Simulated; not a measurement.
# SOCH3Cl, r2SCAN: a self-consistent calculation at fixed positions

Program: an electronic-structure code (development build), plane waves with its own PAW datasets. The system is an isolated atom, molecule or cluster in a periodic box.

## Input

Lengths are in Å, energies in eV and positions fractional. Keys for the starting density, mixing and convergence are left out.

```yaml
crystal:
  lattice:
    - [13.993432, 0.0, 0.0]
    - [0.0, 14.405995, 0.0]
    - [0.0, 0.0, 13.168043]
  atoms:
    - { symbol: S, position: [0.514815764, 0.61600981, 0.430520223] }
    - { symbol: O, position: [0.493077541, 0.49830678, 0.420089799] }
    - { symbol: C, position: [0.500801872, 0.465700418, 0.527167569] }
    - { symbol: H, position: [0.604688765, 0.611632753, 0.46387951] }
    - { symbol: Cl, position: [0.395311235, 0.475425456, 0.579910201] }
    - { symbol: H, position: [0.558104651, 0.498362833, 0.559960551] }
    - { symbol: H, position: [0.523006703, 0.38399019, 0.515786782] }
kpoints:
  mp_grid: { grid: [1, 1, 1], shift: [0.0, 0.0, 0.0] }
magnetization:
  spin_polarized: false
scf:
  occupations: { method: fermi_dirac }
  lower_state_search: "off"
hamiltonian:
  pseudopotentials: { kind: paw }
  xc: r2scan
basis:
  ecutwfc: 500
```

## Result

- Free energy: -2855.4742 eV per cell, -407.9249 eV per atom (its zero depends on the PAW datasets)
- Energy extrapolated to zero smearing: -2855.4742 eV per cell
- Valence electrons: 26
- k-points at the start of the run: 1
- Spin: not polarised

Electrons near each atom are the smooth valence density's integral over a sphere (radii in Å: S 1.32, O 0.95, C 1.06, H 0.66, Cl 1.28). The spheres may overlap, only waves up to 11 Å⁻¹ are summed, and the values aren't ionic charges.

| Atom | Electrons |
|---|---|
| S 1 | 5.73 |
| O 2 | 5.78 |
| C 3 | 4.65 |
| H 4 | 0.79 |
| Cl 5 | 6.54 |
| H 6 | 0.98 |
| H 7 | 0.74 |

Long-wave Fourier components of the smooth valence density, as its integral over the cell times exp(-iG·r), in electrons:

| h k l | d, Å | Re | Im |
|---|---|---|---|
| 0 1 0 | 14.406 | -23.2 | 1.90 |
| 1 0 0 | 13.993 | -23.6 | -2.90 |
| 0 0 1 | 13.168 | -22.8 | -1.22 |
| 1 1 0 | 10.037 | 19.8 | 1.13 |
| 1 -1 0 | 10.037 | 22.2 | 4.93 |
| 0 1 1 | 9.720 | 22.7 | -0.92 |
| 0 1 -1 | 9.720 | 18.0 | -2.20 |
| 1 0 1 | 9.590 | 22.8 | 4.17 |
| 1 0 -1 | 9.590 | 18.7 | 0.54 |
| 1 1 1 | 7.983 | -21.4 | -2.22 |
| 1 1 -1 | 7.983 | -13.4 | 0.36 |
| 1 -1 1 | 7.983 | -19.2 | -5.23 |
| 1 -1 -1 | 7.983 | -19.8 | -2.84 |
| 0 2 0 | 7.203 | 16.6 | -1.61 |

This state isn't known to be the ground state.
